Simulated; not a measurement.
# Sm2Cs2Se6Zn2, PBE: a self-consistent calculation at fixed positions

Program: an electronic-structure code (development build), plane waves with its own PAW datasets. The cell is strained, with displaced atoms. It was generated, and needn't be a real material.

## Input

Lengths are in Å, energies in eV and positions fractional. Keys for the starting density, mixing and convergence are left out.

```yaml
crystal:
  lattice:
    - [4.179133, -0.036416, -0.016685]
    - [2.157965, -7.90066, -0.000978]
    - [0.044171, 0.010379, -11.043767]
  atoms:
    - { symbol: Sm, position: [0.04736, 0.963033, 0.999091] }
    - { symbol: Sm, position: [0.015412, 0.035985, 0.501999] }
    - { symbol: Cs, position: [0.730317, 0.525892, 0.740365] }
    - { symbol: Cs, position: [0.224949, 0.486354, 0.251212] }
    - { symbol: Se, position: [0.3699, 0.208633, 0.92158] }
    - { symbol: Se, position: [0.553547, 0.783221, 0.452804] }
    - { symbol: Se, position: [0.605612, 0.753533, 0.034652] }
    - { symbol: Se, position: [0.363231, 0.246636, 0.577954] }
    - { symbol: Se, position: [0.0601, 0.869618, 0.737097] }
    - { symbol: Se, position: [0.915136, 0.133069, 0.280849] }
    - { symbol: Zn, position: [0.463646, 0.083075, 0.741443] }
    - { symbol: Zn, position: [0.447682, 0.94154, 0.253571] }
kpoints:
  mp_grid: { grid: [5, 3, 2], shift: [0.0, 0.5, 0.5] }
magnetization:
  spin_polarized: false
scf:
  occupations: { method: fermi_dirac }
  lower_state_search: "off"
hamiltonian:
  pseudopotentials: { kind: paw }
  xc: pbe
basis:
  ecutwfc: 420
```

## Result

- Free energy: -67288.3256 eV per cell, -5607.3605 eV per atom (its zero depends on the PAW datasets)
- Energy extrapolated to zero smearing: -67287.5260 eV per cell
- Valence electrons: 170
- k-points at the start of the run: 15
- Spin: not polarised

Electrons near each atom are the smooth valence density's integral over a sphere (radii in Å: Sm 1.40, Cs 1.40, Se 1.40, Zn 1.40). The spheres may overlap, only waves up to 11 Å⁻¹ are summed, and the values aren't ionic charges.

| Atom | Electrons |
|---|---|
| Sm 1 | 13.77 |
| Sm 2 | 13.86 |
| Cs 3 | 6.70 |
| Cs 4 | 6.69 |
| Se 5 | 15.15 |
| Se 6 | 15.06 |
| Se 7 | 15.12 |
| Se 8 | 15.27 |
| Se 9 | 15.06 |
| Se 10 | 15.16 |
| Zn 11 | 11.61 |
| Zn 12 | 11.17 |

Long-wave Fourier components of the smooth valence density, as the integral over the cell of the density times exp(-iG·r), in electrons:

| h k l | d, Å | Re | Im |
|---|---|---|---|
| 0 0 1 | 11.043 | -5.40 | 7.33 |
| 0 1 0 | 7.881 | 61.3 | -0.89 |
| 0 1 -1 | 6.421 | -9.88 | 7.59 |
| 0 1 1 | 6.409 | 4.76 | 9.37 |
| 0 0 2 | 5.522 | 5.64 | 3.63 |
| 0 1 -2 | 4.527 | 0.11 | 3.03 |
| 0 1 2 | 4.518 | 5.37 | 14.9 |
| 1 1 0 | 4.057 | -8.73 | -12.8 |
| 1 0 0 | 4.022 | -13.3 | -14.7 |
| 0 2 0 | 3.941 | -10.1 | -3.51 |
| 1 1 1 | 3.817 | -25.5 | -5.14 |
| 1 1 -1 | 3.799 | 16.0 | 9.38 |
| 1 0 1 | 3.789 | 11.4 | -1.63 |
| 1 0 -1 | 3.769 | -14.3 | 3.49 |

This state isn't known to be the ground state. Spin polarisation was switched off, and a magnetic state may lie much lower.
